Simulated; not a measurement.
# Cs2Ag6Se4, a composed functional: a self-consistent calculation at fixed positions

Program: an electronic-structure code (development build), plane waves with its own PAW datasets. The cell matches entry 1509996 of the Crystallography Open Database, at 1.015 times its volume per atom.

## Input

Lengths are in Å, energies in eV and positions fractional. Keys for the starting density, mixing and convergence are left out.

```yaml
crystal:
  lattice:
    - [0.0, 4.462603, 0.0]
    - [8.411719, -2.231301, 0.0]
    - [3.514413, 0.0, -8.43868]
  atoms:
    - { symbol: Cs, position: [0.1369, 0.2738, 0.9542] }
    - { symbol: Cs, position: [0.8631, 0.7262, 0.0458] }
    - { symbol: Ag, position: [0.5903, 0.1806, 0.3615] }
    - { symbol: Ag, position: [0.4097, 0.8194, 0.6385] }
    - { symbol: Se, position: [0.522, 0.044, 0.7704] }
    - { symbol: Se, position: [0.478, 0.956, 0.2296] }
    - { symbol: Ag, position: [0.0566, 0.1132, 0.6005] }
    - { symbol: Ag, position: [0.9434, 0.8868, 0.3995] }
    - { symbol: Se, position: [0.1945, 0.389, 0.3152] }
    - { symbol: Se, position: [0.8055, 0.611, 0.6848] }
    - { symbol: Ag, position: [0.6891, 0.3782, 0.5585] }
    - { symbol: Ag, position: [0.3109, 0.6218, 0.4415] }
kpoints:
  mp_grid: { grid: [4, 3, 2], shift: [0.5, 0.0, 0.5] }
magnetization:
  spin_polarized: false
scf:
  occupations: { method: fermi_dirac }
  lower_state_search: "off"
hamiltonian:
  pseudopotentials: { kind: paw }
  xc: { exchange: slater, correlation: pbe }
basis:
  ecutwfc: 420
```

## Result

- Free energy: -76697.6274 eV per cell, -6391.4689 eV per atom (its zero depends on the PAW datasets)
- Energy extrapolated to zero smearing: -76697.6248 eV per cell
- Valence electrons: 196
- k-points at the start of the run: 12
- Spin: not polarised

Electrons near each atom are the smooth valence density's integral over a sphere (radii in Å: Cs 1.40, Ag 1.40, Se 1.40). The spheres may overlap, only waves up to 11 Å⁻¹ are summed, and the values aren't ionic charges.

| Atom | Electrons |
|---|---|
| Cs 1 | 6.66 |
| Cs 2 | 6.66 |
| Ag 3 | 17.99 |
| Ag 4 | 17.99 |
| Se 5 | 14.94 |
| Se 6 | 14.94 |
| Ag 7 | 18.00 |
| Ag 8 | 18.00 |
| Se 9 | 14.87 |
| Se 10 | 14.87 |
| Ag 11 | 18.00 |
| Ag 12 | 18.00 |

Long-wave Fourier components of the smooth valence density, as its integral over the cell times exp(-iG·r), in electrons:

| h k l | d, Å | Re | Im |
|---|---|---|---|
| 0 0 1 | 8.439 | -79.1 | 0.00 |
| 0 1 0 | 7.765 | 20.0 | 0.00 |
| 0 1 1 | 7.275 | -4.16 | 0.00 |
| 0 1 -1 | 4.859 | 10.7 | 0.00 |
| 0 1 2 | 4.504 | -9.94 | 0.00 |
| 1 -1 0 | 4.289 | -18.9 | 0.00 |
| 1 0 0 | 4.289 | -18.9 | 0.00 |
| 0 0 2 | 4.219 | -7.97 | 0.00 |
| 0 2 1 | 4.192 | 24.8 | 0.00 |
| 1 -1 -1 | 3.999 | -11.7 | 0.00 |
| 1 0 1 | 3.999 | -11.7 | 0.00 |
| 0 2 0 | 3.883 | 3.77 | 0.00 |
| 1 0 -1 | 3.669 | 17.1 | 0.00 |
| 1 -1 1 | 3.669 | 17.1 | 0.00 |

This state isn't known to be the ground state.
